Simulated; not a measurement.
# Ni2As2, PBE +U: a self-consistent calculation at fixed positions

Program: an electronic-structure code (development build), plane waves with its own PAW datasets. The cell is a known structure type with other elements put in, at an estimated volume. It was generated, and needn't be a real material.

## Input

Lengths are in Å, energies in eV and positions fractional. Keys for the starting density, mixing and convergence are left out.

```yaml
crystal:
  lattice:
    - [5.06726274, 2.53363137, 2.53363137]
    - [2.53363137, 5.06726274, 2.53363137]
    - [2.53363137, 2.53363137, 5.06726274]
  atoms:
    - { symbol: Ni, position: [0.0, 0.0, 0.0], spin: 3.0 }
    - { symbol: Ni, position: [0.5, 0.5, 0.5], spin: 3.0 }
    - { symbol: As, position: [0.25, 0.25, 0.25] }
    - { symbol: As, position: [0.75, 0.75, 0.75] }
kpoints:
  mp_grid: { grid: [6, 6, 6], shift: [0.5, 0.5, 0.5] }
magnetization:
  spin_polarized: true
scf:
  occupations: { method: fermi_dirac }
hamiltonian:
  pseudopotentials: { kind: paw }
  xc: pbe
  hubbard:
    projectors: all-electron-ortho-atomic
    sites: [{ species: Ni, l: d, u_eff: 3.41 }]
basis:
  ecutwfc: 420
```

## Result

- Free energy: -21388.5754 eV per cell, -5347.1439 eV per atom (its zero depends on the PAW datasets)
- Energy extrapolated to zero smearing: -21388.5345 eV per cell
- Valence electrons: 66
- k-points at the start of the run: 28
- Spin: collinear, with every site's spin moment under 0.01 μB

Electrons near each atom are the smooth valence density's integral over a sphere (radii in Å: Ni 1.38, As 1.40). The spheres may overlap, only waves up to 11 Å⁻¹ are summed, and the values aren't ionic charges.

| Atom | Electrons |
|---|---|
| Ni 1 | 17.62 |
| Ni 2 | 17.62 |
| As 3 | 13.99 |
| As 4 | 13.99 |

Long-wave Fourier components of the smooth valence density, as the integral over the cell of the density times exp(-iG·r), in electrons:

| h k l | d, Å | Re | Im |
|---|---|---|---|
| 0 1 1 | 2.926 | 7.31 | 0.00 |
| 1 0 1 | 2.926 | 7.31 | 0.00 |
| 1 1 0 | 2.926 | 7.31 | 0.00 |
| 2 2 2 | 2.926 | 7.30 | 0.00 |
| 2 1 1 | 2.534 | 42.5 | 0.00 |
| 1 1 2 | 2.534 | 42.5 | 0.00 |
| 1 2 1 | 2.534 | 42.5 | 0.00 |
| 3 2 3 | 1.792 | 31.8 | 0.00 |
| 3 3 2 | 1.792 | 31.8 | 0.00 |
| 0 1 -1 | 1.792 | 31.8 | 0.00 |
| 1 0 -1 | 1.792 | 31.8 | 0.00 |
| 1 -1 0 | 1.792 | 31.8 | 0.00 |
| 2 3 3 | 1.792 | 31.8 | 0.00 |
| 2 0 0 | 1.528 | 5.63 | 0.00 |

This state isn't known to be the ground state.
